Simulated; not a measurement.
# Te2Ti2O6, PBEsol: a self-consistent calculation at fixed positions

Program: an electronic-structure code (development build), plane waves with its own PAW datasets. The cell is a known structure type with other elements put in, then strained and with its atoms displaced. It was generated, and needn't be a real material.

## Input

Lengths are in Å, energies in eV and positions fractional. Keys for the starting density, mixing and convergence are left out.

```yaml
crystal:
  lattice:
    - [2.69096, 4.687635, 0.012959]
    - [-2.689313, 4.686684, 0.01966]
    - [-2.696003, 1.579167, 4.97203]
  atoms:
    - { symbol: Te, position: [0.361685, 0.275869, 0.100601] }
    - { symbol: Te, position: [0.672147, 0.713918, 0.918724] }
    - { symbol: Ti, position: [0.142013, 0.68491, 0.432441] }
    - { symbol: Ti, position: [0.8525, 0.28839, 0.568044] }
    - { symbol: O, position: [0.551404, 0.234151, 0.731509] }
    - { symbol: O, position: [0.205163, 0.848003, 0.714193] }
    - { symbol: O, position: [0.926861, 0.497425, 0.727997] }
    - { symbol: O, position: [0.437027, 0.815146, 0.235911] }
    - { symbol: O, position: [0.793245, 0.151473, 0.23937] }
    - { symbol: O, position: [0.050319, 0.483969, 0.268009] }
kpoints:
  mp_grid: { grid: [4, 5, 4], shift: [0.5, 0.0, 0.5] }
magnetization:
  spin_polarized: false
scf:
  occupations: { method: fermi_dirac }
  lower_state_search: "off"
hamiltonian:
  pseudopotentials: { kind: paw }
  xc: pbesol
basis:
  ecutwfc: 420
```

## Result

- Free energy: -22115.1459 eV per cell, -2211.5146 eV per atom (its zero depends on the PAW datasets)
- Energy extrapolated to zero smearing: -22115.0264 eV per cell
- Valence electrons: 92
- k-points at the start of the run: 40
- Spin: not polarised

Electrons near each atom are the smooth valence density's integral over a sphere (radii in Å: Te 1.40, Ti 1.40, O 0.95). The spheres may overlap, only waves up to 11 Å⁻¹ are summed, and the values aren't ionic charges.

| Atom | Electrons |
|---|---|
| Te 1 | 14.25 |
| Te 2 | 14.13 |
| Ti 3 | 11.30 |
| Ti 4 | 11.53 |
| O 5 | 5.67 |
| O 6 | 5.62 |
| O 7 | 5.71 |
| O 8 | 5.65 |
| O 9 | 5.66 |
| O 10 | 5.74 |

Long-wave Fourier components of the smooth valence density, as its integral over the cell times exp(-iG·r), in electrons:

| h k l | d, Å | Re | Im |
|---|---|---|---|
| 0 0 1 | 4.963 | 1.31 | -1.35 |
| 1 1 0 | 4.462 | -5.53 | 0.93 |
| 0 1 1 | 4.459 | -2.18 | -0.30 |
| 1 0 0 | 4.455 | 0.61 | 1.91 |
| 1 1 1 | 3.979 | -10.3 | 1.57 |
| 1 0 -1 | 3.952 | -8.14 | 1.21 |
| 0 1 0 | 3.943 | -11.6 | -1.56 |
| 0 1 2 | 2.918 | -28.2 | 0.00 |
| 1 0 1 | 2.912 | -27.9 | 3.02 |
| 1 1 -1 | 2.905 | -26.4 | -2.60 |
| 2 1 0 | 2.703 | 19.3 | -2.33 |
| 1 2 1 | 2.702 | 19.8 | -0.67 |
| 1 -1 -1 | 2.690 | 14.7 | -1.80 |
| 1 1 2 | 2.521 | 0.44 | -2.82 |

This state isn't known to be the ground state.
